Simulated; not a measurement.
# Rh4Fe4, r2SCAN: a self-consistent calculation at fixed positions

Program: an electronic-structure code (development build), plane waves with its own PAW datasets. The cell is a known structure type with other elements put in, then strained and with its atoms displaced. It was generated, and needn't be a real material.

## Input

Lengths are in Å, energies in eV and positions fractional. Keys for the starting density, mixing and convergence are left out.

```yaml
crystal:
  lattice:
    - [6.412837, 0.05614, -0.067329]
    - [0.033228, 3.748407, -0.043344]
    - [-0.051665, -0.056194, 4.751408]
  atoms:
    - { symbol: Rh, position: [0.197422, 0.253819, 0.661783] }
    - { symbol: Rh, position: [0.330679, 0.738806, 0.13876] }
    - { symbol: Rh, position: [0.686427, 0.254832, 0.853498] }
    - { symbol: Rh, position: [0.807835, 0.757983, 0.369313] }
    - { symbol: Fe, position: [0.046378, 0.261233, 0.104106] }
    - { symbol: Fe, position: [0.458192, 0.716446, 0.612005] }
    - { symbol: Fe, position: [0.547228, 0.241781, 0.37267] }
    - { symbol: Fe, position: [0.960124, 0.745524, 0.857748] }
kpoints:
  mp_grid: { grid: [3, 5, 4], shift: [0.5, 0.0, 0.0] }
magnetization:
  spin_polarized: false
scf:
  occupations: { method: fermi_dirac }
  lower_state_search: "off"
hamiltonian:
  pseudopotentials: { kind: paw }
  xc: r2scan
basis:
  ecutwfc: 500
```

## Result

- Free energy: -43597.9622 eV per cell, -5449.7453 eV per atom (its zero depends on the PAW datasets)
- Energy extrapolated to zero smearing: -43597.7217 eV per cell
- Valence electrons: 132
- k-points at the start of the run: 31
- Spin: not polarised

Electrons near each atom are the smooth valence density's integral over a sphere (radii in Å: Rh 1.40, Fe 1.40). The spheres may overlap, only waves up to 11 Å⁻¹ are summed, and the values aren't ionic charges.

| Atom | Electrons |
|---|---|
| Rh 1 | 16.28 |
| Rh 2 | 16.24 |
| Rh 3 | 16.25 |
| Rh 4 | 16.21 |
| Fe 5 | 16.02 |
| Fe 6 | 16.20 |
| Fe 7 | 16.18 |
| Fe 8 | 16.03 |

Long-wave Fourier components of the smooth valence density, as the integral over the cell of the density times exp(-iG·r), in electrons:

| h k l | d, Å | Re | Im |
|---|---|---|---|
| 1 0 0 | 6.411 | -2.90 | 0.45 |
| 0 0 1 | 4.750 | 0.03 | 3.47 |
| 1 0 -1 | 3.855 | 22.3 | -6.86 |
| 1 0 1 | 3.779 | 24.6 | 1.17 |
| 0 1 0 | 3.747 | -4.22 | -0.28 |
| 1 1 0 | 3.260 | 0.50 | 1.71 |
| 1 -1 0 | 3.211 | 2.16 | 2.60 |
| 2 0 0 | 3.205 | 9.22 | 0.54 |
| 0 1 -1 | 2.975 | -2.64 | -1.69 |
| 0 1 1 | 2.909 | 1.77 | -5.66 |
| 1 1 -1 | 2.727 | 12.8 | -3.53 |
| 2 0 -1 | 2.683 | -4.91 | -0.39 |
| 1 -1 1 | 2.672 | -12.6 | 4.67 |
| 1 1 1 | 2.650 | 10.3 | -2.69 |

This state isn't known to be the ground state. Spin polarisation was switched off, and a magnetic state may lie much lower.
